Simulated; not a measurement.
# Na2O2, PBE: a self-consistent calculation at fixed positions

Program: an electronic-structure code (development build), plane waves with its own PAW datasets. The cell is a known structure type with other elements put in, at an estimated volume. It was generated, and needn't be a real material.

## Input

Lengths are in Å, energies in eV and positions fractional. Keys for the starting density, mixing and convergence are left out.

```yaml
crystal:
  lattice:
    - [3.377713, 0.0, 0.0]
    - [-1.688856, 2.925187, 0.0]
    - [0.0, 0.0, 5.485131]
  atoms:
    - { symbol: Na, position: [0.33333, 0.66667, 0.0] }
    - { symbol: Na, position: [0.66666, 0.33333, 0.5] }
    - { symbol: O, position: [0.33333, 0.66667, 0.3775] }
    - { symbol: O, position: [0.66666, 0.33333, 0.8775] }
kpoints:
  mp_grid: { grid: [6, 6, 4], shift: [0.0, 0.0, 0.5] }
magnetization:
  spin_polarized: false
scf:
  occupations: { method: fermi_dirac }
  lower_state_search: "off"
hamiltonian:
  pseudopotentials: { kind: paw }
  xc: pbe
basis:
  ecutwfc: 420
```

## Result

- Free energy: -4103.4885 eV per cell, -1025.8721 eV per atom (its zero depends on the PAW datasets)
- Energy extrapolated to zero smearing: -4103.3150 eV per cell
- Valence electrons: 30
- k-points at the start of the run: 14
- Spin: not polarised

Electrons near each atom are the smooth valence density's integral over a sphere (radii in Å: Na 1.40, O 0.95). The spheres may overlap, only waves up to 11 Å⁻¹ are summed, and the values aren't ionic charges.

| Atom | Electrons |
|---|---|
| Na 1 | 8.97 |
| Na 2 | 8.97 |
| O 3 | 5.44 |
| O 4 | 5.44 |

Long-wave Fourier components of the smooth valence density, as the integral over the cell of the density times exp(-iG·r), in electrons:

| h k l | d, Å | Re | Im |
|---|---|---|---|
| 0 1 0 | 2.925 | -11.0 | 0.00 |
| 1 0 0 | 2.925 | -11.0 | 0.00 |
| 1 -1 0 | 2.925 | -11.0 | 0.00 |
| 0 0 2 | 2.743 | 13.1 | 8.39 |
| 0 1 1 | 2.581 | 4.78 | 5.89 |
| 0 1 -1 | 2.581 | -4.78 | 5.89 |
| 1 0 1 | 2.581 | -4.78 | -5.89 |
| 1 0 -1 | 2.581 | 4.78 | -5.89 |
| 1 -1 1 | 2.581 | 4.78 | 5.89 |
| 1 -1 -1 | 2.581 | -4.78 | 5.89 |
| 0 1 2 | 2.001 | -5.45 | -2.93 |
| 0 1 -2 | 2.001 | -5.45 | 2.93 |
| 1 0 2 | 2.001 | -5.45 | -2.93 |
| 1 0 -2 | 2.001 | -5.45 | 2.93 |

This state isn't known to be the ground state.
